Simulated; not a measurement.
# BrNC7H4, PBE: a self-consistent calculation at fixed positions

Program: an electronic-structure code (development build), plane waves with its own PAW datasets. The cell is strained, with displaced atoms. It was generated, and needn't be a real material.

## Input

Lengths are in Å, energies in eV and positions fractional. Keys for the starting density, mixing and convergence are left out.

```yaml
crystal:
  lattice:
    - [4.676522, 4.204406, 0.025299]
    - [4.705997, -4.237245, -0.054596]
    - [0.034817, -0.038709, -4.083692]
  atoms:
    - { symbol: Br, position: [0.262966, 0.268958, 0.003786] }
    - { symbol: "N", position: [0.608549, 0.595645, 0.194185] }
    - { symbol: C, position: [0.075803, 0.075606, 0.779143] }
    - { symbol: C, position: [0.1628, 0.863206, 0.720481] }
    - { symbol: C, position: [0.87166, 0.162063, 0.73621] }
    - { symbol: H, position: [0.319538, 0.819351, 0.786382] }
    - { symbol: H, position: [0.831252, 0.31349, 0.7837] }
    - { symbol: C, position: [0.014019, 0.761057, 0.561] }
    - { symbol: C, position: [0.736763, 0.039351, 0.562111] }
    - { symbol: H, position: [0.091493, 0.595787, 0.479717] }
    - { symbol: H, position: [0.586731, 0.083009, 0.467617] }
    - { symbol: C, position: [0.843894, 0.823573, 0.446766] }
    - { symbol: C, position: [0.691005, 0.696208, 0.341976] }
kpoints:
  mp_grid: { grid: [3, 3, 5], shift: [0.0, 0.0, 0.5] }
magnetization:
  spin_polarized: false
scf:
  occupations: { method: methfessel_paxton, width: 0.1884 }
  lower_state_search: "off"
hamiltonian:
  pseudopotentials: { kind: paw }
  xc: pbe
basis:
  ecutwfc: 420
```

## Result

- Free energy: -4982.1651 eV per cell, -383.2435 eV per atom (its zero depends on the PAW datasets)
- Energy extrapolated to zero smearing: -4982.1651 eV per cell
- Valence electrons: 44
- k-points at the start of the run: 23
- Spin: not polarised

Electrons near each atom are the smooth valence density's integral over a sphere (radii in Å: Br 1.40, N 1.02, C 1.06, H 0.66). The spheres may overlap, only waves up to 11 Å⁻¹ are summed, and the values aren't ionic charges.

| Atom | Electrons |
|---|---|
| Br 1 | 6.10 |
| N 2 | 5.54 |
| C 3 | 4.46 |
| C 4 | 4.76 |
| C 5 | 4.86 |
| H 6 | 0.94 |
| H 7 | 1.00 |
| C 8 | 5.13 |
| C 9 | 4.49 |
| H 10 | 0.79 |
| H 11 | 0.95 |
| C 12 | 5.14 |
| C 13 | 5.43 |

Long-wave Fourier components of the smooth valence density, as its integral over the cell times exp(-iG·r), in electrons:

| h k l | d, Å | Re | Im |
|---|---|---|---|
| 0 1 0 | 6.296 | 6.84 | 4.06 |
| 1 0 0 | 6.254 | 7.24 | 4.40 |
| 1 1 0 | 4.691 | 2.05 | 0.38 |
| 1 -1 0 | 4.220 | 11.6 | -0.54 |
| 0 0 1 | 4.083 | -5.55 | 4.85 |
| 0 1 1 | 3.460 | 0.66 | 0.95 |
| 1 0 -1 | 3.429 | -9.91 | -17.5 |
| 1 0 1 | 3.409 | 0.99 | 1.23 |
| 0 1 -1 | 3.392 | -10.0 | -17.9 |
| 0 2 0 | 3.148 | -5.73 | -4.87 |
| 2 0 0 | 3.127 | -4.93 | -4.94 |
| 1 1 1 | 3.098 | -2.60 | 0.51 |
| 1 1 -1 | 3.062 | 0.85 | -15.8 |
| 1 -1 -1 | 2.962 | 3.20 | 6.90 |

This state isn't known to be the ground state.
